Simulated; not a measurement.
# Dy4K2, a composed functional: a self-consistent calculation at fixed positions

Program: an electronic-structure code (development build), plane waves with its own PAW datasets. The cell is a known structure type with other elements put in, at an estimated volume. It was generated, and needn't be a real material.

## Input

Lengths are in Å, energies in eV and positions fractional. Keys for the starting density, mixing and convergence are left out.

```yaml
crystal:
  lattice:
    - [2.732576, 4.73296, 0.0]
    - [-2.732576, 4.73296, 0.0]
    - [0.0, 0.0, 6.857988]
  atoms:
    - { symbol: Dy, position: [0.0, 0.0, 0.0] }
    - { symbol: Dy, position: [0.0, 0.0, 0.5] }
    - { symbol: Dy, position: [0.3333, 0.3334, 0.75] }
    - { symbol: Dy, position: [0.6666, 0.6667, 0.25] }
    - { symbol: K, position: [0.3333, 0.3334, 0.25] }
    - { symbol: K, position: [0.6666, 0.6667, 0.75] }
kpoints:
  mp_grid: { grid: [4, 4, 3], shift: [0.0, 0.0, 0.0] }
magnetization:
  spin_polarized: false
scf:
  occupations: { method: fermi_dirac, width: 0.0807 }
  lower_state_search: "off"
hamiltonian:
  pseudopotentials: { kind: paw }
  xc:
    exchange: { pbe: { weight: 1.0, kappa: 0.966, mu: 0.2178 } }
    correlation: pbe
basis:
  ecutwfc: 420
```

## Result

- Free energy: -45485.8464 eV per cell, -7580.9744 eV per atom (its zero depends on the PAW datasets)
- Energy extrapolated to zero smearing: -45484.6552 eV per cell
- Valence electrons: 98
- k-points at the start of the run: 14
- Spin: not polarised

Electrons near each atom are the smooth valence density's integral over a sphere (radii in Å: Dy 1.40, K 1.40). The spheres may overlap, only waves up to 11 Å⁻¹ are summed, and the values aren't ionic charges.

| Atom | Electrons |
|---|---|
| Dy 1 | 17.96 |
| Dy 2 | 17.96 |
| Dy 3 | 17.96 |
| Dy 4 | 17.96 |
| K 5 | 8.03 |
| K 6 | 8.03 |

Long-wave Fourier components of the smooth valence density, as its integral over the cell times exp(-iG·r), in electrons:

| h k l | d, Å | Re | Im |
|---|---|---|---|
| 0 1 0 | 4.733 | 9.35 | 0.01 |
| 1 0 0 | 4.733 | 9.35 | -0.01 |
| 1 1 0 | 4.733 | 9.37 | 0.00 |
| 0 1 1 | 3.895 | 15.1 | 0.00 |
| 0 1 -1 | 3.895 | -15.1 | 0.00 |
| 1 0 1 | 3.895 | 15.1 | 0.00 |
| 1 0 -1 | 3.895 | -15.1 | 0.00 |
| 1 1 1 | 3.895 | -15.1 | 0.00 |
| 1 1 -1 | 3.895 | 15.1 | 0.00 |
| 0 0 2 | 3.429 | -11.2 | 0.00 |
| 0 1 2 | 2.777 | 40.6 | -0.01 |
| 0 1 -2 | 2.777 | 40.6 | -0.01 |
| 1 0 2 | 2.777 | 40.6 | 0.01 |
| 1 0 -2 | 2.777 | 40.6 | 0.01 |

This state isn't known to be the ground state.
